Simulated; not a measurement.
# Ga3Mg3La3, a composed functional: a self-consistent calculation at fixed positions

Program: an electronic-structure code (development build), plane waves with its own PAW datasets. The cell is a slab in vacuum. It was generated, and needn't be a real material.

## Input

Lengths are in Å, energies in eV and positions fractional. Keys for the starting density, mixing and convergence are left out.

```yaml
crystal:
  lattice:
    - [4.727795, 0.0, 0.0]
    - [0.309231, 7.540398, 0.0]
    - [0.0, 0.0, 22.2838707]
  atoms:
    - { symbol: Ga, position: [0.521198, 0.91029, 0.58778024] }
    - { symbol: Ga, position: [0.566048, 0.415912, 0.4863165] }
    - { symbol: Ga, position: [0.957643, 0.902388, 0.3853155] }
    - { symbol: Mg, position: [0.521961, 0.209565, 0.38203234] }
    - { symbol: Mg, position: [0.532218, 0.257804, 0.61855819] }
    - { symbol: Mg, position: [0.500308, 0.787856, 0.46319464] }
    - { symbol: La, position: [0.979937, 0.516773, 0.38144181] }
    - { symbol: La, position: [0.029517, 0.139316, 0.50908833] }
    - { symbol: La, position: [0.038727, 0.656738, 0.55703566] }
kpoints:
  mp_grid: { grid: [4, 3, 1], shift: [0.0, 0.0, 0.0] }
magnetization:
  spin_polarized: false
scf:
  occupations: { method: methfessel_paxton, width: 0.2253 }
  lower_state_search: "off"
hamiltonian:
  pseudopotentials: { kind: paw }
  xc: { exchange: pbe, correlation: lda }
efield:
  axis: 3
  dipole_correction: true
basis:
  ecutwfc: 420
```

## Result

- Free energy: -36206.0727 eV per cell, -4022.8970 eV per atom (its zero depends on the PAW datasets)
- Energy extrapolated to zero smearing: -36206.0642 eV per cell
- Valence electrons: 102
- k-points at the start of the run: 7
- Spin: not polarised

Electrons near each atom are the smooth valence density's integral over a sphere (radii in Å: Ga 1.40, Mg 1.40, La 1.40). The spheres may overlap, only waves up to 11 Å⁻¹ are summed, and the values aren't ionic charges.

| Atom | Electrons |
|---|---|
| Ga 1 | 11.95 |
| Ga 2 | 12.05 |
| Ga 3 | 11.87 |
| Mg 4 | 8.85 |
| Mg 5 | 8.80 |
| Mg 6 | 8.93 |
| La 7 | 8.22 |
| La 8 | 8.21 |
| La 9 | 8.22 |

Long-wave Fourier components of the smooth valence density, as the integral over the cell of the density times exp(-iG·r), in electrons:

| h k l | d, Å | Re | Im |
|---|---|---|---|
| 0 0 1 | 22.284 | -86.5 | -8.01 |
| 0 0 2 | 11.142 | 48.5 | 10.0 |
| 0 1 0 | 7.540 | 5.75 | -0.19 |
| 0 0 3 | 7.428 | -7.58 | -4.78 |
| 0 1 1 | 7.143 | -2.50 | 1.05 |
| 0 1 -1 | 7.143 | -5.17 | -2.85 |
| 0 1 2 | 6.245 | -2.57 | -0.33 |
| 0 1 -2 | 6.245 | -0.02 | 6.48 |
| 0 0 4 | 5.571 | -18.0 | -3.51 |
| 0 1 3 | 5.292 | 7.38 | 0.43 |
| 0 1 -3 | 5.292 | 8.30 | -8.16 |
| 1 0 0 | 4.724 | -15.0 | 9.65 |
| 1 0 1 | 4.621 | 16.1 | -19.5 |
| 1 0 -1 | 4.621 | 11.4 | 3.88 |

This state isn't known to be the ground state.
